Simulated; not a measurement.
# SnLiMgPd, r2SCAN with spin-orbit coupling: a self-consistent calculation at fixed positions

Program: an electronic-structure code (development build), plane waves with its own PAW datasets. The cell matches entry 7221473 of the Crystallography Open Database, at 0.979 times its volume per atom.

## Input

Lengths are in Å, energies in eV and positions fractional. Keys for the starting density, mixing and convergence are left out.

```yaml
crystal:
  lattice:
    - [0.0, 3.187364, 3.187364]
    - [3.187364, 0.0, 3.187364]
    - [3.187364, 3.187364, 0.0]
  atoms:
    - { symbol: Sn, position: [0.0, 0.0, 0.0] }
    - { symbol: Li, position: [0.75, 0.75, 0.75] }
    - { symbol: Mg, position: [0.5, 0.5, 0.5] }
    - { symbol: Pd, position: [0.25, 0.25, 0.25], spin: 1, spin_axis: [0.70711, 0.70711, 0.0] }
kpoints:
  mp_grid: { grid: [5, 5, 5], shift: [0.0, 0.0, 0.0] }
magnetization:
  noncollinear: true
  spin_orbit: true
scf:
  occupations: { method: gaussian, width: 0.0244 }
hamiltonian:
  pseudopotentials: { kind: paw_fr }
  xc: r2scan
basis:
  ecutwfc: 500
```

## Result

- Free energy: -15140.7611 eV per cell, -3785.1903 eV per atom (its zero depends on the PAW datasets)
- Energy extrapolated to zero smearing: -15140.7607 eV per cell
- Valence electrons: 45
- k-points at the start of the run: 45
- Spin: spinor wavefunctions, with every site's spin moment under 0.01 μB

Electrons near each atom are the smooth valence density's integral over a sphere (radii in Å: Sn 1.40, Li 1.40, Mg 1.40, Pd 1.40). The spheres may overlap, only waves up to 11 Å⁻¹ are summed, and the values aren't ionic charges.

| Atom | Electrons |
|---|---|
| Sn 1 | 12.42 |
| Li 2 | 2.92 |
| Mg 3 | 9.06 |
| Pd 4 | 17.47 |

Long-wave Fourier components of the smooth valence density, as its integral over the cell times exp(-iG·r), in electrons:

| h k l | d, Å | Re | Im |
|---|---|---|---|
| 0 0 1 | 3.680 | 1.84 | -11.4 |
| 0 1 0 | 3.680 | 1.84 | -11.4 |
| 1 0 0 | 3.680 | 1.84 | -11.4 |
| 1 1 1 | 3.680 | 1.84 | 11.4 |
| 0 1 1 | 3.187 | 1.71 | 0.00 |
| 1 0 1 | 3.187 | 1.71 | 0.00 |
| 1 1 0 | 3.187 | 1.71 | 0.00 |
| 1 2 1 | 2.254 | 22.4 | 0.00 |
| 2 1 1 | 2.254 | 22.4 | 0.00 |
| 0 1 -1 | 2.254 | 22.4 | 0.00 |
| 1 0 -1 | 2.254 | 22.4 | 0.00 |
| 1 1 2 | 2.254 | 22.4 | 0.00 |
| 1 -1 0 | 2.254 | 22.4 | 0.00 |
| 0 1 2 | 1.922 | -0.69 | 5.43 |

This state isn't known to be the ground state.
